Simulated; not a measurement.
# W2Li2O8Ni, r2SCAN +U: a self-consistent calculation at fixed positions

Program: an electronic-structure code (development build), plane waves with its own PAW datasets. The cell matches entry 4002304 of the Crystallography Open Database, at 0.995 times its volume per atom.

## Input

Lengths are in Å, energies in eV and positions fractional. Keys for the starting density, mixing and convergence are left out.

```yaml
crystal:
  lattice:
    - [4.89936377, 0.0, 0.0]
    - [-2.40356377, 5.05051818, 0.0]
    - [0.15060526, 2.18267804, 5.40520536]
  atoms:
    - { symbol: W, position: [0.2643, 0.5337, 0.6649] }
    - { symbol: W, position: [0.7357, 0.4663, 0.3351] }
    - { symbol: Li, position: [0.027, 0.072, 0.254] }
    - { symbol: Li, position: [0.973, 0.928, 0.746] }
    - { symbol: O, position: [0.9678, 0.2421, 0.9231] }
    - { symbol: O, position: [0.0322, 0.7579, 0.0769] }
    - { symbol: O, position: [0.5136, 0.7499, 0.81] }
    - { symbol: O, position: [0.4864, 0.2501, 0.19] }
    - { symbol: O, position: [0.5482, 0.7218, 0.3299] }
    - { symbol: O, position: [0.4518, 0.2782, 0.6701] }
    - { symbol: O, position: [0.0437, 0.7276, 0.543] }
    - { symbol: O, position: [0.9563, 0.2724, 0.457] }
    - { symbol: Ni, position: [0.5, 0.0, 0.0] }
kpoints:
  mp_grid: { grid: [4, 4, 4], shift: [0.5, 0.0, 0.5] }
magnetization:
  spin_polarized: false
scf:
  occupations: { method: fermi_dirac, width: 0.0209 }
  lower_state_search: "off"
hamiltonian:
  pseudopotentials: { kind: paw }
  xc: r2scan
  hubbard:
    projectors: all-electron-ortho-atomic
    sites: [{ species: Ni, l: d, u_eff: 1.47 }]
basis:
  ecutwfc: 500
```

## Result

- Free energy: -31604.6073 eV per cell, -2431.1236 eV per atom (its zero depends on the PAW datasets)
- Energy extrapolated to zero smearing: -31604.6010 eV per cell
- Valence electrons: 100
- k-points at the start of the run: 32
- Spin: not polarised

Electrons near each atom are the smooth valence density's integral over a sphere (radii in Å: W 1.40, Li 1.40, O 0.95, Ni 1.38). The spheres may overlap, only waves up to 11 Å⁻¹ are summed, and the values aren't ionic charges.

| Atom | Electrons |
|---|---|
| W 1 | 13.67 |
| W 2 | 13.67 |
| Li 3 | 3.52 |
| Li 4 | 3.52 |
| O 5 | 5.81 |
| O 6 | 5.81 |
| O 7 | 5.82 |
| O 8 | 5.82 |
| O 9 | 5.80 |
| O 10 | 5.80 |
| O 11 | 5.82 |
| O 12 | 5.82 |
| Ni 13 | 17.53 |

Eigenvalues of the Hubbard occupation matrices (for one spin):

- Ni 13 3d: 0.51 0.72 0.99 0.99 0.99

Long-wave Fourier components of the smooth valence density, as the integral over the cell of the density times exp(-iG·r), in electrons:

| h k l | d, Å | Re | Im |
|---|---|---|---|
| 0 0 1 | 5.405 | 2.83 | 0.00 |
| 0 1 0 | 4.683 | -2.87 | 0.00 |
| 0 1 1 | 4.461 | 23.8 | 0.00 |
| 1 -1 0 | 4.341 | -13.5 | 0.00 |
| 1 0 0 | 4.339 | -12.7 | 0.00 |
| 1 0 1 | 3.760 | 2.19 | 0.00 |
| 1 -1 -1 | 3.668 | 4.11 | 0.00 |
| 1 -1 1 | 3.158 | -27.4 | 0.00 |
| 1 0 -1 | 3.102 | -26.2 | 0.00 |
| 0 1 -1 | 3.023 | 25.9 | 0.00 |
| 0 1 2 | 2.847 | 17.3 | 0.00 |
| 1 1 1 | 2.748 | -24.5 | 0.00 |
| 1 -2 -1 | 2.713 | -23.7 | 0.00 |
| 0 0 2 | 2.703 | 4.49 | 0.00 |

This state isn't known to be the ground state. Spin polarisation was switched off, and a magnetic state may lie much lower.
